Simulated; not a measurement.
# In8Rh2Tm2, a composed functional: a self-consistent calculation at fixed positions

Program: an electronic-structure code (development build), plane waves with its own PAW datasets. The cell is a known structure type with other elements put in, at an estimated volume. It was generated, and needn't be a real material.

## Input

Lengths are in Å, energies in eV and positions fractional. Keys for the starting density, mixing and convergence are left out.

```yaml
crystal:
  lattice:
    - [4.41378207, 0.0, 0.0]
    - [2.20689153, -8.31892619, 0.0]
    - [0.0, 0.0, -7.11109439]
  atoms:
    - { symbol: In, position: [0.5, 0.0, 0.0] }
    - { symbol: In, position: [0.5, 0.0, 0.5] }
    - { symbol: Rh, position: [0.77329, 0.45342, 0.75] }
    - { symbol: Rh, position: [0.22671, 0.54658, 0.25] }
    - { symbol: In, position: [0.31135, 0.3773, 0.9506] }
    - { symbol: In, position: [0.68865, 0.6227, 0.4506] }
    - { symbol: In, position: [0.68865, 0.6227, 0.0494] }
    - { symbol: In, position: [0.31135, 0.3773, 0.5494] }
    - { symbol: Tm, position: [0.11786, 0.76428, 0.75] }
    - { symbol: Tm, position: [0.88214, 0.23572, 0.25] }
    - { symbol: In, position: [0.92409, 0.15182, 0.75] }
    - { symbol: In, position: [0.07591, 0.84818, 0.25] }
kpoints:
  mp_grid: { grid: [4, 2, 3], shift: [0.0, 0.0, 0.0] }
magnetization:
  spin_polarized: false
scf:
  occupations: { method: fermi_dirac }
  lower_state_search: "off"
hamiltonian:
  pseudopotentials: { kind: paw }
  xc: { exchange: rpw86, correlation: lyp }
basis:
  ecutwfc: 420
```

## Result

- Free energy: -83968.7605 eV per cell, -6997.3967 eV per atom (its zero depends on the PAW datasets)
- Energy extrapolated to zero smearing: -83968.3458 eV per cell
- Valence electrons: 184
- k-points at the start of the run: 12
- Spin: not polarised

Electrons near each atom are the smooth valence density's integral over a sphere (radii in Å: In 1.40, Rh 1.40, Tm 1.40). The spheres may overlap, only waves up to 11 Å⁻¹ are summed, and the values aren't ionic charges.

| Atom | Electrons |
|---|---|
| In 1 | 11.54 |
| In 2 | 11.54 |
| Rh 3 | 16.58 |
| Rh 4 | 16.58 |
| In 5 | 11.74 |
| In 6 | 11.74 |
| In 7 | 11.74 |
| In 8 | 11.74 |
| Tm 9 | 20.88 |
| Tm 10 | 20.88 |
| In 11 | 11.67 |
| In 12 | 11.67 |

Long-wave Fourier components of the smooth valence density, as its integral over the cell times exp(-iG·r), in electrons:

| h k l | d, Å | Re | Im |
|---|---|---|---|
| 0 1 0 | 8.319 | -23.3 | 0.00 |
| 0 1 1 | 5.405 | -4.67 | 0.00 |
| 0 1 -1 | 5.405 | 4.67 | 0.00 |
| 1 0 0 | 4.266 | 14.6 | 0.00 |
| 1 1 0 | 4.266 | 14.6 | 0.00 |
| 1 0 1 | 3.658 | 0.69 | 0.00 |
| 1 0 -1 | 3.658 | -0.69 | 0.00 |
| 1 1 1 | 3.658 | -0.69 | 0.00 |
| 1 1 -1 | 3.658 | 0.69 | 0.00 |
| 0 2 1 | 3.590 | -13.9 | 0.00 |
| 0 2 -1 | 3.590 | 13.9 | 0.00 |
| 0 0 2 | 3.555 | -30.7 | 0.00 |
| 1 2 0 | 3.454 | -14.2 | 0.00 |
| 1 -1 0 | 3.454 | -14.2 | 0.00 |

This state isn't known to be the ground state.
